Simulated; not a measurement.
# O4Na4Ni4, PBE +U: a self-consistent calculation at fixed positions

Program: an electronic-structure code (development build), plane waves with its own PAW datasets. The cell is a known structure type with other elements put in, at an estimated volume. It was generated, and needn't be a real material.

## Input

Lengths are in Å, energies in eV and positions fractional. Keys for the starting density, mixing and convergence are left out.

```yaml
crystal:
  lattice:
    - [0.0, 0.0, 4.64740131]
    - [4.41283972, -4.41283972, 2.32370066]
    - [4.41283972, 4.41283972, -2.32370066]
  atoms:
    - { symbol: O, position: [0.0, 0.2917, 0.2917], spin: 0.0 }
    - { symbol: O, position: [0.2917, 0.7083, 0.2917], spin: 0.0 }
    - { symbol: O, position: [0.0, 0.7083, 0.7083], spin: 0.0 }
    - { symbol: O, position: [0.7083, 0.2917, 0.7083], spin: 0.0 }
    - { symbol: Na, position: [0.1736, 0.3264, 0.6736], spin: 0.0 }
    - { symbol: Na, position: [0.5, 0.3264, 0.3264], spin: 0.0 }
    - { symbol: Na, position: [0.8264, 0.6736, 0.3264], spin: 0.0 }
    - { symbol: Na, position: [0.5, 0.6736, 0.6736], spin: 0.0 }
    - { symbol: Ni, position: [0.1483, 0.0, 0.2966], spin: 2.0 }
    - { symbol: Ni, position: [0.1483, 0.7034, 0.0], spin: 2.0 }
    - { symbol: Ni, position: [0.8517, 0.0, 0.7034], spin: 2.0 }
    - { symbol: Ni, position: [0.8517, 0.2966, 0.0], spin: 2.0 }
kpoints:
  mp_grid: { grid: [5, 3, 3], shift: [0.0, 0.5, 0.5] }
magnetization:
  spin_polarized: true
scf:
  occupations: { method: fermi_dirac }
hamiltonian:
  pseudopotentials: { kind: paw }
  xc: pbe
  hubbard:
    projectors: all-electron-ortho-atomic
    sites: [{ species: Ni, l: d, u_eff: 1.37 }]
basis:
  ecutwfc: 420
```

## Result

- Free energy: -31572.5394 eV per cell, -2631.0449 eV per atom (its zero depends on the PAW datasets)
- Energy extrapolated to zero smearing: -31572.4576 eV per cell
- Valence electrons: 132
- k-points at the start of the run: 23 (the crystal's symmetry wasn't imposed)
- Spin: collinear
- Total spin moment of the cell: about 4.0 μB

Electrons near each atom are the smooth valence density's integral over a sphere (radii in Å: O 0.95, Na 1.40, Ni 1.38). The spheres may overlap, only waves up to 11 Å⁻¹ are summed, and the values aren't ionic charges. The spin moments are the program's own, from other spheres that don't overlap.

| Atom | Electrons | Spin moment, μB |
|---|---|---|
| O 1 | 5.70 | 0.13 |
| O 2 | 5.70 | 0.13 |
| O 3 | 5.70 | 0.13 |
| O 4 | 5.70 | 0.13 |
| Na 5 | 8.44 | 0.00 |
| Na 6 | 8.44 | 0.00 |
| Na 7 | 8.44 | 0.00 |
| Na 8 | 8.44 | 0.00 |
| Ni 9 | 18.07 | 0.81 |
| Ni 10 | 18.05 | 0.84 |
| Ni 11 | 18.07 | 0.81 |
| Ni 12 | 18.05 | 0.84 |

Long-wave Fourier components of the smooth valence density, as its integral over the cell times exp(-iG·r), in electrons:

| h k l | d, Å | Re | Im |
|---|---|---|---|
| 0 0 1 | 6.241 | 2.77 | 0.00 |
| 0 1 0 | 6.241 | 2.82 | 0.00 |
| 0 1 1 | 4.413 | -10.1 | 0.00 |
| 0 1 -1 | 4.413 | -10.1 | 0.00 |
| 1 1 -1 | 4.112 | 36.2 | 0.00 |
| 1 0 -1 | 4.112 | 36.2 | 0.00 |
| 1 1 0 | 4.112 | 36.2 | 0.00 |
| 1 0 0 | 4.112 | 36.2 | 0.00 |
| 0 0 2 | 3.120 | -26.7 | 0.00 |
| 0 2 0 | 3.120 | -26.5 | 0.00 |
| 1 1 -2 | 3.008 | -5.54 | 0.00 |
| 1 2 -1 | 3.008 | -5.56 | 0.00 |
| 1 0 -2 | 3.008 | -5.54 | 0.00 |
| 1 2 0 | 3.008 | -5.55 | 0.00 |

This state isn't known to be the ground state.
